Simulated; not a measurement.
# NaO2Rh, HSE06: a self-consistent calculation at fixed positions

Program: an electronic-structure code (development build), plane waves with its own PAW datasets. The cell is strained, with displaced atoms. It was generated, and needn't be a real material.

## Input

Lengths are in Å, energies in eV and positions fractional. Keys for the starting density, mixing and convergence are left out.

```yaml
crystal:
  lattice:
    - [3.098836, -0.027451, -0.006934]
    - [-1.573191, 2.819206, -0.028263]
    - [0.00426, -1.931547, 5.135509]
  atoms:
    - { symbol: Na, position: [0.977606, 0.976394, 0.987565] }
    - { symbol: O, position: [0.263262, 0.475278, 0.665576] }
    - { symbol: O, position: [0.772633, 0.540786, 0.297682] }
    - { symbol: Rh, position: [0.508432, 0.976068, 0.513481], spin: 1.0 }
kpoints:
  mp_grid: { grid: [4, 4, 2], shift: [0, 0, 0] }
magnetization:
  spin_polarized: true
scf:
  occupations: { method: fermi_dirac }
hamiltonian:
  pseudopotentials: { kind: paw }
  xc: hse06
basis:
  ecutwfc: 420
```

## Result

The hybrid ran on the mesh above. Its free energy and density were then corrected to a 7×7×4 mesh, by adding the change that a PBE run showed between the two meshes.

- Free energy: -9025.0490 eV per cell, -2256.2622 eV per atom (its zero depends on the PAW datasets)
- Valence electrons: 38
- k-points at the start of the run: 20
- Spin: collinear, with every site's spin moment under 0.01 μB

Electrons near each atom are the smooth valence density's integral over a sphere (radii in Å: Na 1.40, O 0.95, Rh 1.40). The spheres may overlap, only waves up to 11 Å⁻¹ are summed, and the values aren't ionic charges.

| Atom | Electrons |
|---|---|
| Na 1 | 8.43 |
| O 2 | 5.81 |
| O 3 | 5.68 |
| Rh 4 | 16.74 |

Long-wave Fourier components of the smooth valence density, as the integral over the cell of the density times exp(-iG·r), in electrons:

| h k l | d, Å | Re | Im |
|---|---|---|---|
| 0 0 1 | 5.113 | -10.7 | 1.27 |
| 0 1 -1 | 2.770 | -1.50 | -2.12 |
| 1 -1 0 | 2.687 | -1.65 | 1.80 |
| 1 0 0 | 2.645 | -3.02 | 1.38 |
| 0 1 0 | 2.614 | 7.56 | 2.75 |
| 1 -1 1 | 2.580 | 7.28 | -2.63 |
| 0 0 2 | 2.557 | 9.72 | -1.80 |
| 1 0 -1 | 2.553 | 8.15 | 2.38 |
| 0 1 -2 | 2.289 | 19.1 | 0.87 |
| 1 -1 -1 | 2.218 | 19.0 | -2.40 |
| 1 0 1 | 2.188 | 19.2 | 0.20 |
| 1 -1 2 | 2.048 | 2.59 | 3.96 |
| 0 1 1 | 2.046 | 1.89 | 0.98 |
| 1 0 -2 | 2.039 | 2.71 | -2.36 |

This state isn't known to be the ground state.
